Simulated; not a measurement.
# YB2Cl3, r2SCAN: a self-consistent calculation at fixed positions

Program: an electronic-structure code (development build), plane waves with its own PAW datasets. The cell is a known structure type with other elements put in, at an estimated volume. It was generated, and needn't be a real material.

## Input

Lengths are in Å, energies in eV and positions fractional. Keys for the starting density, mixing and convergence are left out.

```yaml
crystal:
  lattice:
    - [6.215152, 0.0, 0.0]
    - [-3.107576, 5.382485, 0.0]
    - [0.0, 0.0, 3.433585]
  atoms:
    - { symbol: "Y", position: [0.0, 0.0, 0.0] }
    - { symbol: B, position: [0.3333, 0.6667, 0.0] }
    - { symbol: B, position: [0.6666, 0.3333, 0.0] }
    - { symbol: Cl, position: [0.5, 0.0, 0.5] }
    - { symbol: Cl, position: [0.5, 0.5, 0.5] }
    - { symbol: Cl, position: [0.0, 0.5, 0.5] }
kpoints:
  mp_grid: { grid: [4, 4, 5], shift: [0.0, 0.0, 0.0] }
magnetization:
  spin_polarized: false
scf:
  occupations: { method: gaussian, width: 0.283 }
  lower_state_search: "off"
hamiltonian:
  pseudopotentials: { kind: paw }
  xc: r2scan
basis:
  ecutwfc: 500
```

## Result

- Free energy: -7418.3794 eV per cell, -1236.3966 eV per atom (its zero depends on the PAW datasets)
- Energy extrapolated to zero smearing: -7418.3289 eV per cell
- Valence electrons: 38
- k-points at the start of the run: 21
- Spin: not polarised

Electrons near each atom are the smooth valence density's integral over a sphere (radii in Å: Y 1.40, B 1.15, Cl 1.28). The spheres may overlap, only waves up to 11 Å⁻¹ are summed, and the values aren't ionic charges.

| Atom | Electrons |
|---|---|
| Y 1 | 8.67 |
| B 2 | 2.14 |
| B 3 | 2.14 |
| Cl 4 | 6.20 |
| Cl 5 | 6.20 |
| Cl 6 | 6.20 |

Long-wave Fourier components of the smooth valence density, as its integral over the cell times exp(-iG·r), in electrons:

| h k l | d, Å | Re | Im |
|---|---|---|---|
| 0 1 0 | 5.383 | 0.28 | 0.00 |
| 1 0 0 | 5.383 | 0.28 | 0.00 |
| 1 -1 0 | 5.383 | 0.28 | 0.00 |
| 0 0 1 | 3.434 | -3.72 | 0.00 |
| 1 1 0 | 3.108 | 4.50 | 0.00 |
| 1 -2 0 | 3.108 | 4.50 | 0.00 |
| 2 -1 0 | 3.108 | 4.50 | 0.00 |
| 0 1 1 | 2.895 | 6.87 | 0.00 |
| 0 1 -1 | 2.895 | 6.87 | 0.00 |
| 1 0 1 | 2.895 | 6.87 | 0.00 |
| 1 0 -1 | 2.895 | 6.87 | 0.00 |
| 1 -1 1 | 2.895 | 6.87 | 0.00 |
| 1 -1 -1 | 2.895 | 6.87 | 0.00 |
| 0 2 0 | 2.691 | 12.7 | 0.00 |

This state isn't known to be the ground state.
